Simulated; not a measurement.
# YbC2SbO6, a composed functional: a self-consistent calculation at fixed positions

Program: an electronic-structure code (development build), plane waves with its own PAW datasets. The cell is a known structure type with other elements put in, at an estimated volume. It was generated, and needn't be a real material.

## Input

Lengths are in Å, energies in eV and positions fractional. Keys for the starting density, mixing and convergence are left out.

```yaml
crystal:
  lattice:
    - [0.0, 3.602521, 3.602521]
    - [3.602521, 0.0, 3.602521]
    - [3.602521, 3.602521, 0.0]
  atoms:
    - { symbol: Yb, position: [0.5, 0.5, 0.5] }
    - { symbol: C, position: [0.25, 0.25, 0.25] }
    - { symbol: C, position: [0.75, 0.75, 0.75] }
    - { symbol: Sb, position: [0.0, 0.0, 0.0] }
    - { symbol: O, position: [0.765, 0.235, 0.235] }
    - { symbol: O, position: [0.235, 0.765, 0.235] }
    - { symbol: O, position: [0.235, 0.765, 0.765] }
    - { symbol: O, position: [0.765, 0.235, 0.765] }
    - { symbol: O, position: [0.235, 0.235, 0.765] }
    - { symbol: O, position: [0.765, 0.765, 0.235] }
kpoints:
  mp_grid: { grid: [4, 4, 4], shift: [0.0, 0.0, 0.0] }
magnetization:
  spin_polarized: false
scf:
  occupations: { method: fermi_dirac }
  lower_state_search: "off"
hamiltonian:
  pseudopotentials: { kind: paw }
  xc: { exchange: slater, correlation: lyp }
basis:
  ecutwfc: 420
```

## Result

- Free energy: -23479.4952 eV per cell, -2347.9495 eV per atom (its zero depends on the PAW datasets)
- Energy extrapolated to zero smearing: -23479.3594 eV per cell
- Valence electrons: 83
- k-points at the start of the run: 8
- Spin: not polarised

Electrons near each atom are the smooth valence density's integral over a sphere (radii in Å: Yb 1.40, C 1.06, Sb 1.40, O 0.95). The spheres may overlap, only waves up to 11 Å⁻¹ are summed, and the values aren't ionic charges.

| Atom | Electrons |
|---|---|
| Yb 1 | 23.99 |
| C 2 | 2.75 |
| C 3 | 2.75 |
| Sb 4 | 18.08 |
| O 5 | 5.93 |
| O 6 | 5.93 |
| O 7 | 5.93 |
| O 8 | 5.93 |
| O 9 | 5.93 |
| O 10 | 5.93 |

Long-wave Fourier components of the smooth valence density, as its integral over the cell times exp(-iG·r), in electrons:

| h k l | d, Å | Re | Im |
|---|---|---|---|
| 0 0 1 | 4.160 | -5.40 | 0.00 |
| 0 1 0 | 4.160 | -5.40 | 0.00 |
| 1 0 0 | 4.160 | -5.40 | 0.00 |
| 1 1 1 | 4.160 | -5.40 | 0.00 |
| 0 1 1 | 3.603 | 33.1 | 0.00 |
| 1 0 1 | 3.603 | 33.1 | 0.00 |
| 1 1 0 | 3.603 | 33.1 | 0.00 |
| 1 1 2 | 2.547 | 17.7 | 0.00 |
| 1 2 1 | 2.547 | 17.7 | 0.00 |
| 1 -1 0 | 2.547 | 17.7 | 0.00 |
| 2 1 1 | 2.547 | 17.7 | 0.00 |
| 0 1 -1 | 2.547 | 17.7 | 0.00 |
| 1 0 -1 | 2.547 | 17.7 | 0.00 |
| 0 1 2 | 2.172 | -6.76 | 0.00 |

This state isn't known to be the ground state.
